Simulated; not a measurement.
# SmBPd3, PBE +U: a self-consistent calculation at fixed positions

Program: an electronic-structure code (development build), plane waves with its own PAW datasets. The cell is strained, with displaced atoms. It was generated, and needn't be a real material.

## Input

Lengths are in Å, energies in eV and positions fractional. Keys for the starting density, mixing and convergence are left out.

```yaml
crystal:
  lattice:
    - [4.177565, 0.005461, -0.002485]
    - [0.005461, 4.18204, -0.002217]
    - [-0.002485, -0.002217, 4.150171]
  atoms:
    - { symbol: Sm, position: [0.992044, 0.006453, 0.987567] }
    - { symbol: B, position: [0.496481, 0.4949, 0.511533] }
    - { symbol: Pd, position: [0.995779, 0.541158, 0.508311] }
    - { symbol: Pd, position: [0.507179, 0.994111, 0.504126] }
    - { symbol: Pd, position: [0.479102, 0.511034, 0.976217] }
kpoints:
  mp_grid: { grid: [4, 4, 4], shift: [0.5, 0.0, 0.0] }
magnetization:
  spin_polarized: true
scf:
  occupations: { method: fermi_dirac, width: 0.1267 }
hamiltonian:
  pseudopotentials: { kind: paw }
  xc: pbe
  hubbard:
    projectors: all-electron-ortho-atomic
    sites: [{ species: Sm, l: f, u_eff: 6.52 }]
basis:
  ecutwfc: 420
```

## Result

- Free energy: -29319.7080 eV per cell, -5863.9416 eV per atom (its zero depends on the PAW datasets)
- Energy extrapolated to zero smearing: -29319.6269 eV per cell
- Valence electrons: 73
- k-points at the start of the run: 32
- Spin: collinear
- Total spin moment of the cell: about 6.0 μB

Electrons near each atom are the smooth valence density's integral over a sphere (radii in Å: Sm 1.40, B 1.15, Pd 1.40). The spheres may overlap, only waves up to 11 Å⁻¹ are summed, and the values aren't ionic charges. The spin moments are the program's own, from other spheres that don't overlap.

| Atom | Electrons | Spin moment, μB |
|---|---|---|
| Sm 1 | 14.08 | 5.78 |
| B 2 | 3.45 | 0.00 |
| Pd 3 | 17.65 | -0.01 |
| Pd 4 | 17.64 | -0.01 |
| Pd 5 | 17.68 | 0.00 |

Eigenvalues of the Hubbard occupation matrices (spin up; spin down):

- Sm 1 4f: 0.00 0.97 0.97 0.98 0.99 0.99 0.99; 0.00 0.00 0.00 0.00 0.00 0.00 0.00

Long-wave Fourier components of the smooth valence density, as its integral over the cell times exp(-iG·r), in electrons:

| h k l | d, Å | Re | Im |
|---|---|---|---|
| 0 1 0 | 4.182 | -4.31 | 4.63 |
| 1 0 0 | 4.178 | -4.68 | -0.32 |
| 0 0 1 | 4.150 | -4.96 | 4.28 |
| 1 1 0 | 2.959 | -1.17 | 3.62 |
| 1 -1 0 | 2.952 | -1.22 | 0.77 |
| 0 1 -1 | 2.947 | -1.45 | -1.45 |
| 1 0 -1 | 2.946 | -1.43 | -1.02 |
| 0 1 1 | 2.944 | -1.97 | -4.30 |
| 1 0 1 | 2.942 | -1.10 | -2.68 |
| 1 1 -1 | 2.411 | 34.2 | -2.96 |
| 1 1 1 | 2.408 | 33.7 | -0.34 |
| 1 -1 -1 | 2.405 | 33.7 | 3.08 |
| 1 -1 1 | 2.405 | 33.3 | 5.65 |
| 0 2 0 | 2.091 | 28.7 | -4.80 |

This state isn't known to be the ground state. An open f shell has many self-consistent states, and a run often ends in a higher one.
